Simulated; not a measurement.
# La3In, a composed functional: a self-consistent calculation at fixed positions

Program: an electronic-structure code (development build), plane waves with its own PAW datasets. The cell is a known structure type with other elements put in, at an estimated volume, with no exact symmetry. It was generated, and needn't be a real material.

## Input

Lengths are in Å, energies in eV and positions fractional. Keys for the starting density, mixing and convergence are left out.

```yaml
crystal:
  lattice:
    - [5.01392551, 0.04903107, 0.0001632]
    - [0.04903107, 5.00607577, -0.02285761]
    - [0.0001632, -0.02285761, 4.95640084]
  atoms:
    - { symbol: La, position: [0.963531, 0.489332, 0.53497] }
    - { symbol: La, position: [0.481238, 0.98159, 0.490577] }
    - { symbol: La, position: [0.483001, 0.462442, 0.971124] }
    - { symbol: In, position: [0.015746, 0.984528, 0.042565] }
kpoints:
  mp_grid: { grid: [4, 4, 4], shift: [0.5, 0.5, 0.5] }
magnetization:
  spin_polarized: false
scf:
  occupations: { method: fermi_dirac, width: 0.0129 }
  lower_state_search: "off"
hamiltonian:
  pseudopotentials: { kind: paw }
  xc: { exchange: rpw86, correlation: pbe }
basis:
  ecutwfc: 420
```

## Result

- Free energy: -24567.4839 eV per cell, -6141.8710 eV per atom (its zero depends on the PAW datasets)
- Energy extrapolated to zero smearing: -24567.4802 eV per cell
- Valence electrons: 46
- k-points at the start of the run: 32
- Spin: not polarised

Electrons near each atom are the smooth valence density's integral over a sphere (radii in Å: La 1.40, In 1.40). The spheres may overlap, only waves up to 11 Å⁻¹ are summed, and the values aren't ionic charges.

| Atom | Electrons |
|---|---|
| La 1 | 8.34 |
| La 2 | 8.34 |
| La 3 | 8.35 |
| In 4 | 11.55 |

Long-wave Fourier components of the smooth valence density, as its integral over the cell times exp(-iG·r), in electrons:

| h k l | d, Å | Re | Im |
|---|---|---|---|
| 1 0 0 | 5.013 | 2.98 | -1.03 |
| 0 1 0 | 5.005 | 3.27 | -0.35 |
| 0 0 1 | 4.956 | 2.84 | -0.29 |
| 1 1 0 | 3.577 | 3.65 | -0.99 |
| 0 1 -1 | 3.538 | 2.84 | 3.98 |
| 1 0 1 | 3.525 | 3.16 | -3.70 |
| 1 0 -1 | 3.524 | 3.97 | -0.06 |
| 1 -1 0 | 3.508 | 3.48 | -3.16 |
| 0 1 1 | 3.506 | 3.93 | -5.14 |
| 1 1 -1 | 2.909 | 17.7 | 5.01 |
| 1 1 1 | 2.892 | 17.4 | 1.26 |
| 1 -1 1 | 2.872 | 17.4 | -3.01 |
| 1 -1 -1 | 2.854 | 17.6 | 0.54 |
| 2 0 0 | 2.507 | 14.0 | 1.19 |

This state isn't known to be the ground state.
